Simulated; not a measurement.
# N8Zn4Sn4, r2SCAN: a self-consistent calculation at fixed positions

Program: an electronic-structure code (development build), plane waves with its own PAW datasets. The cell is a known structure type with other elements put in, then strained and with its atoms displaced. It was generated, and needn't be a real material.

## Input

Lengths are in Å, energies in eV and positions fractional. Keys for the starting density, mixing and convergence are left out.

```yaml
crystal:
  lattice:
    - [5.647455, 0.003873, -0.01321]
    - [0.004573, 6.68742, 0.112828]
    - [-0.01258, 0.090984, 5.353905]
  atoms:
    - { symbol: "N", position: [0.069362, 0.121684, 0.389716] }
    - { symbol: "N", position: [0.966178, 0.883593, 0.836401] }
    - { symbol: "N", position: [0.454936, 0.594824, 0.887438] }
    - { symbol: "N", position: [0.550875, 0.378372, 0.405891] }
    - { symbol: Zn, position: [0.080975, 0.602589, 0.988848] }
    - { symbol: Zn, position: [0.918571, 0.346867, 0.470978] }
    - { symbol: Zn, position: [0.410292, 0.114239, 0.49119] }
    - { symbol: Zn, position: [0.584693, 0.89702, 0.992329] }
    - { symbol: Sn, position: [0.110329, 0.13899, 0.994818] }
    - { symbol: Sn, position: [0.942818, 0.846599, 0.521736] }
    - { symbol: Sn, position: [0.417313, 0.635129, 0.499443] }
    - { symbol: Sn, position: [0.617804, 0.39309, 0.020989] }
    - { symbol: "N", position: [0.118147, 0.632995, 0.386284] }
    - { symbol: "N", position: [0.910897, 0.35836, 0.885088] }
    - { symbol: "N", position: [0.368815, 0.143815, 0.884649] }
    - { symbol: "N", position: [0.606338, 0.831029, 0.381898] }
kpoints:
  mp_grid: { grid: [3, 3, 4], shift: [0.0, 0.0, 0.0] }
magnetization:
  spin_polarized: false
scf:
  occupations: { method: fermi_dirac }
  lower_state_search: "off"
hamiltonian:
  pseudopotentials: { kind: paw }
  xc: r2scan
basis:
  ecutwfc: 500
```

## Result

- Free energy: -40525.3254 eV per cell, -2532.8328 eV per atom (its zero depends on the PAW datasets)
- Energy extrapolated to zero smearing: -40525.3250 eV per cell
- Valence electrons: 144
- k-points at the start of the run: 19
- Spin: not polarised

Electrons near each atom are the smooth valence density's integral over a sphere (radii in Å: N 1.02, Zn 1.40, Sn 1.40). The spheres may overlap, only waves up to 11 Å⁻¹ are summed, and the values aren't ionic charges.

| Atom | Electrons |
|---|---|
| N 1 | 5.09 |
| N 2 | 5.23 |
| N 3 | 5.17 |
| N 4 | 5.03 |
| Zn 5 | 11.55 |
| Zn 6 | 11.82 |
| Zn 7 | 11.65 |
| Zn 8 | 11.27 |
| Sn 9 | 13.88 |
| Sn 10 | 13.52 |
| Sn 11 | 13.63 |
| Sn 12 | 13.35 |
| N 13 | 5.25 |
| N 14 | 5.23 |
| N 15 | 5.46 |
| N 16 | 5.15 |

Long-wave Fourier components of the smooth valence density, as its integral over the cell times exp(-iG·r), in electrons:

| h k l | d, Å | Re | Im |
|---|---|---|---|
| 0 1 0 | 6.684 | -2.13 | -1.27 |
| 1 0 0 | 5.647 | 1.94 | -3.57 |
| 0 0 1 | 5.352 | -1.30 | 0.54 |
| 1 1 0 | 4.317 | 1.45 | -5.98 |
| 1 -1 0 | 4.311 | 2.74 | -1.73 |
| 0 1 1 | 4.248 | -5.20 | -2.92 |
| 0 1 -1 | 4.110 | 0.19 | -8.88 |
| 1 0 -1 | 3.894 | -1.52 | -1.08 |
| 1 0 1 | 3.875 | 1.11 | 4.67 |
| 1 -1 -1 | 3.400 | -3.31 | -3.54 |
| 1 1 1 | 3.390 | -7.65 | -2.91 |
| 0 2 0 | 3.342 | -2.69 | -1.33 |
| 1 1 -1 | 3.330 | -2.66 | -2.99 |
| 1 -1 1 | 3.316 | 0.87 | 2.84 |

This state isn't known to be the ground state.
